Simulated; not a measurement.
# RhF6O2, PBE: a self-consistent calculation at fixed positions

Program: an electronic-structure code (development build), plane waves with its own PAW datasets. The cell is a slab in vacuum. It was generated, and needn't be a real material.

## Input

Lengths are in Å, energies in eV and positions fractional. Keys for the starting density, mixing and convergence are left out.

```yaml
crystal:
  lattice:
    - [4.83574, 0.0, 0.0]
    - [1.94882, 6.481732, 0.0]
    - [0.0, 0.0, 19.79906288]
  atoms:
    - { symbol: Rh, position: [0.988198, 0.268852, 0.49982333] }
    - { symbol: F, position: [0.209731, 0.132618, 0.57068675] }
    - { symbol: F, position: [0.75116, 0.372995, 0.42931325] }
    - { symbol: O, position: [0.57484, 0.782449, 0.4978495] }
    - { symbol: O, position: [0.398684, 0.691864, 0.50057853] }
    - { symbol: F, position: [0.691537, 0.307748, 0.55392251] }
    - { symbol: F, position: [0.319692, 0.161262, 0.44302684] }
    - { symbol: F, position: [0.068715, 0.489373, 0.51898939] }
    - { symbol: F, position: [0.936527, 0.003539, 0.48921264] }
kpoints:
  mp_grid: { grid: [4, 3, 1], shift: [0.5, 0.0, 0.0] }
magnetization:
  spin_polarized: false
scf:
  occupations: { method: fermi_dirac, width: 0.0286 }
  lower_state_search: "off"
hamiltonian:
  pseudopotentials: { kind: paw }
  xc: pbe
efield:
  axis: 3
  dipole_correction: true
basis:
  ecutwfc: 420
```

## Result

- Free energy: -12373.4739 eV per cell, -1374.8304 eV per atom (its zero depends on the PAW datasets)
- Energy extrapolated to zero smearing: -12373.4330 eV per cell
- Valence electrons: 71
- k-points at the start of the run: 6
- Spin: not polarised

Electrons near each atom are the smooth valence density's integral over a sphere (radii in Å: Rh 1.40, F 0.96, O 0.95). The spheres may overlap, only waves up to 11 Å⁻¹ are summed, and the values aren't ionic charges.

| Atom | Electrons |
|---|---|
| Rh 1 | 18.24 |
| F 2 | 6.67 |
| F 3 | 6.67 |
| O 4 | 5.87 |
| O 5 | 5.88 |
| F 6 | 6.73 |
| F 7 | 6.61 |
| F 8 | 6.79 |
| F 9 | 6.65 |

Long-wave Fourier components of the smooth valence density, as its integral over the cell times exp(-iG·r), in electrons:

| h k l | d, Å | Re | Im |
|---|---|---|---|
| 0 0 1 | 19.799 | -68.1 | 0.15 |
| 0 0 2 | 9.899 | 60.0 | -0.33 |
| 0 0 3 | 6.600 | -48.3 | 0.56 |
| 0 1 0 | 6.482 | -1.42 | -26.5 |
| 0 1 1 | 6.160 | 1.68 | 25.3 |
| 0 1 -1 | 6.160 | 1.21 | 24.0 |
| 0 1 2 | 5.423 | -1.99 | -20.1 |
| 0 1 -2 | 5.423 | -1.06 | -18.6 |
| 0 0 4 | 4.950 | 35.3 | -0.84 |
| 1 0 0 | 4.631 | 12.9 | 0.43 |
| 0 1 3 | 4.624 | 2.28 | 11.9 |
| 0 1 -3 | 4.624 | 0.94 | 11.8 |
| 1 0 1 | 4.509 | -11.0 | 0.71 |
| 1 0 -1 | 4.509 | -14.8 | -1.62 |

This state isn't known to be the ground state.
